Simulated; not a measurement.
# InNd3, PBEsol: a self-consistent calculation at fixed positions

Program: an electronic-structure code (development build), plane waves with its own PAW datasets. The cell is strained, with displaced atoms. It was generated, and needn't be a real material.

## Input

Lengths are in Å, energies in eV and positions fractional. Keys for the starting density, mixing and convergence are left out.

```yaml
crystal:
  lattice:
    - [5.186275, -0.051111, -0.034563]
    - [-0.051111, 5.115847, -0.121873]
    - [-0.034563, -0.121873, 4.711613]
  atoms:
    - { symbol: In, position: [0.976791, 0.992518, 0.988911] }
    - { symbol: Nd, position: [0.997163, 0.541909, 0.524307] }
    - { symbol: Nd, position: [0.467874, 0.984754, 0.514797] }
    - { symbol: Nd, position: [0.479318, 0.494043, 0.023171] }
kpoints:
  mp_grid: { grid: [4, 4, 4], shift: [0.5, 0.0, 0.5] }
magnetization:
  spin_polarized: false
scf:
  occupations: { method: gaussian, width: 0.0583 }
  lower_state_search: "off"
hamiltonian:
  pseudopotentials: { kind: paw }
  xc: pbesol
basis:
  ecutwfc: 420
```

## Result

- Free energy: -27227.8963 eV per cell, -6806.9741 eV per atom (its zero depends on the PAW datasets)
- Energy extrapolated to zero smearing: -27227.8393 eV per cell
- Valence electrons: 55
- k-points at the start of the run: 32
- Spin: not polarised

Electrons near each atom are the smooth valence density's integral over a sphere (radii in Å: In 1.40, Nd 1.40). The spheres may overlap, only waves up to 11 Å⁻¹ are summed, and the values aren't ionic charges.

| Atom | Electrons |
|---|---|
| In 1 | 11.48 |
| Nd 2 | 11.57 |
| Nd 3 | 11.57 |
| Nd 4 | 11.58 |

Long-wave Fourier components of the smooth valence density, as its integral over the cell times exp(-iG·r), in electrons:

| h k l | d, Å | Re | Im |
|---|---|---|---|
| 1 0 0 | 5.185 | 0.34 | -1.75 |
| 0 1 0 | 5.110 | 0.48 | 3.86 |
| 0 0 1 | 4.707 | 0.32 | 1.72 |
| 1 -1 0 | 3.677 | 1.07 | -1.46 |
| 1 1 0 | 3.603 | 1.17 | 2.61 |
| 0 1 -1 | 3.551 | 1.06 | -3.99 |
| 1 0 -1 | 3.511 | 0.90 | -0.50 |
| 1 0 1 | 3.460 | 0.72 | 3.83 |
| 0 1 1 | 3.379 | 0.28 | -1.27 |
| 1 -1 1 | 2.934 | 26.2 | 1.79 |
| 1 1 -1 | 2.926 | 25.4 | 4.66 |
| 1 -1 -1 | 2.863 | 24.6 | 5.40 |
| 1 1 1 | 2.800 | 23.9 | 0.87 |
| 2 0 0 | 2.592 | 21.5 | 5.54 |

This state isn't known to be the ground state.
